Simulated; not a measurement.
# Cr2F10Ca2, PBEsol: a self-consistent calculation at fixed positions

Program: an electronic-structure code (development build), plane waves with its own PAW datasets. The cell matches entry 1525475 of the Crystallography Open Database, at 1.019 times its volume per atom.

## Input

Lengths are in Å, energies in eV and positions fractional. Keys for the starting density, mixing and convergence are left out.

```yaml
crystal:
  lattice:
    - [4.531033, 3.256507, 0.0]
    - [4.531033, -3.256507, 0.0]
    - [3.305324, 0.0, -6.822201]
  atoms:
    - { symbol: Cr, position: [0.0, 0.0, 0.0] }
    - { symbol: Cr, position: [0.0, 0.0, 0.5] }
    - { symbol: F, position: [0.7497, 0.7957, 0.1174] }
    - { symbol: F, position: [0.2043, 0.2503, 0.3826] }
    - { symbol: F, position: [0.2503, 0.2043, 0.8826] }
    - { symbol: F, position: [0.7957, 0.7497, 0.6174] }
    - { symbol: Ca, position: [0.5426, 0.4574, 0.75] }
    - { symbol: Ca, position: [0.4574, 0.5426, 0.25] }
    - { symbol: F, position: [0.7163, 0.3031, 0.0291] }
    - { symbol: F, position: [0.6969, 0.2837, 0.4709] }
    - { symbol: F, position: [0.2837, 0.6969, 0.9709] }
    - { symbol: F, position: [0.3031, 0.7163, 0.5291] }
    - { symbol: F, position: [0.9279, 0.0721, 0.75] }
    - { symbol: F, position: [0.0721, 0.9279, 0.25] }
kpoints:
  mp_grid: { grid: [4, 4, 3], shift: [0.5, 0.5, 0.5] }
magnetization:
  spin_polarized: false
scf:
  occupations: { method: fermi_dirac }
  lower_state_search: "off"
hamiltonian:
  pseudopotentials: { kind: paw }
  xc: pbesol
basis:
  ecutwfc: 420
```

## Result

- Free energy: -18303.5209 eV per cell, -1307.3944 eV per atom (its zero depends on the PAW datasets)
- Energy extrapolated to zero smearing: -18303.1858 eV per cell
- Valence electrons: 118
- k-points at the start of the run: 16
- Spin: not polarised

Electrons near each atom are the smooth valence density's integral over a sphere (radii in Å: Cr 1.40, F 0.96, Ca 1.40). The spheres may overlap, only waves up to 11 Å⁻¹ are summed, and the values aren't ionic charges.

| Atom | Electrons |
|---|---|
| Cr 1 | 14.36 |
| Cr 2 | 14.36 |
| F 3 | 6.72 |
| F 4 | 6.72 |
| F 5 | 6.72 |
| F 6 | 6.72 |
| Ca 7 | 8.51 |
| Ca 8 | 8.51 |
| F 9 | 6.72 |
| F 10 | 6.72 |
| F 11 | 6.72 |
| F 12 | 6.72 |
| F 13 | 6.73 |
| F 14 | 6.73 |

Long-wave Fourier components of the smooth valence density, as its integral over the cell times exp(-iG·r), in electrons:

| h k l | d, Å | Re | Im |
|---|---|---|---|
| 0 1 0 | 5.089 | 16.8 | 0.00 |
| 1 0 0 | 5.089 | 16.8 | 0.00 |
| 0 1 1 | 4.745 | 5.87 | 0.00 |
| 1 0 1 | 4.745 | -5.87 | 0.00 |
| 1 1 0 | 4.078 | 48.3 | 0.00 |
| 0 1 -1 | 3.633 | -2.96 | 0.00 |
| 1 0 -1 | 3.633 | 2.96 | 0.00 |
| 1 1 2 | 3.463 | 21.0 | 0.00 |
| 0 0 2 | 3.411 | 19.9 | 0.00 |
| 0 1 2 | 3.276 | 37.7 | 0.00 |
| 1 0 2 | 3.276 | 37.7 | 0.00 |
| 1 -1 0 | 3.256 | 39.0 | 0.00 |
| 1 -1 1 | 2.939 | -0.74 | 0.00 |
| 1 -1 -1 | 2.939 | 0.74 | 0.00 |

This state isn't known to be the ground state.
